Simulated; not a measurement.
# Ge4Ti4Sn4, a composed functional: a self-consistent calculation at fixed positions

Program: an electronic-structure code (development build), plane waves with its own PAW datasets. The cell is a known structure type with other elements put in, at an estimated volume. It was generated, and needn't be a real material.

## Input

Lengths are in Å, energies in eV and positions fractional. Keys for the starting density, mixing and convergence are left out.

```yaml
crystal:
  lattice:
    - [-5.166864, 0.0, 0.0]
    - [2.583432, 0.0, 9.013209]
    - [2.583432, 4.633442, 0.0]
  atoms:
    - { symbol: Ge, position: [0.54823, 0.09646, 0.25] }
    - { symbol: Ge, position: [0.70177, 0.40354, 0.25] }
    - { symbol: Ge, position: [0.45177, 0.90354, 0.75] }
    - { symbol: Ge, position: [0.29823, 0.59646, 0.75] }
    - { symbol: Ti, position: [0.99921, 0.99842, 0.25] }
    - { symbol: Ti, position: [0.25079, 0.50158, 0.25] }
    - { symbol: Ti, position: [0.00079, 0.00158, 0.75] }
    - { symbol: Ti, position: [0.74921, 0.49842, 0.75] }
    - { symbol: Sn, position: [0.2952, 0.25, 0.5904] }
    - { symbol: Sn, position: [0.9548, 0.25, 0.9096] }
    - { symbol: Sn, position: [0.7048, 0.75, 0.4096] }
    - { symbol: Sn, position: [0.0452, 0.75, 0.0904] }
kpoints:
  mp_grid: { grid: [4, 2, 4], shift: [0.0, 0.0, 0.5] }
magnetization:
  spin_polarized: false
scf:
  occupations: { method: cold, width: 0.029 }
  lower_state_search: "off"
hamiltonian:
  pseudopotentials: { kind: paw }
  xc: { exchange: { rpw86: 0.19, slater: 0.81 }, correlation: lyp }
basis:
  ecutwfc: 420
```

## Result

- Free energy: -50082.7007 eV per cell, -4173.5584 eV per atom (its zero depends on the PAW datasets)
- Energy extrapolated to zero smearing: -50082.7005 eV per cell
- Valence electrons: 160
- k-points at the start of the run: 12
- Spin: not polarised

Electrons near each atom are the smooth valence density's integral over a sphere (radii in Å: Ge 1.40, Ti 1.40, Sn 1.40). The spheres may overlap, only waves up to 11 Å⁻¹ are summed, and the values aren't ionic charges.

| Atom | Electrons |
|---|---|
| Ge 1 | 12.95 |
| Ge 2 | 12.95 |
| Ge 3 | 12.95 |
| Ge 4 | 12.95 |
| Ti 5 | 11.21 |
| Ti 6 | 11.21 |
| Ti 7 | 11.21 |
| Ti 8 | 11.21 |
| Sn 9 | 12.48 |
| Sn 10 | 12.48 |
| Sn 11 | 12.48 |
| Sn 12 | 12.48 |

Long-wave Fourier components of the smooth valence density, as its integral over the cell times exp(-iG·r), in electrons:

| h k l | d, Å | Re | Im |
|---|---|---|---|
| 0 2 0 | 4.507 | 11.4 | 0.00 |
| 1 0 0 | 4.378 | 4.08 | 0.00 |
| 1 0 -1 | 4.378 | 4.08 | 0.00 |
| 1 -1 0 | 4.378 | 4.09 | 0.00 |
| 1 -1 -1 | 4.378 | -4.09 | 0.00 |
| 0 1 1 | 4.121 | -3.30 | 0.00 |
| 0 1 -1 | 4.121 | 3.30 | 0.00 |
| 1 1 0 | 3.608 | 7.99 | 0.00 |
| 1 1 -1 | 3.608 | -7.99 | 0.00 |
| 1 -2 0 | 3.608 | 7.98 | 0.00 |
| 1 -2 -1 | 3.608 | 7.98 | 0.00 |
| 1 2 0 | 2.817 | -16.6 | 0.00 |
| 1 2 -1 | 2.817 | -16.6 | 0.00 |
| 1 -3 0 | 2.817 | -16.6 | 0.00 |

This state isn't known to be the ground state.
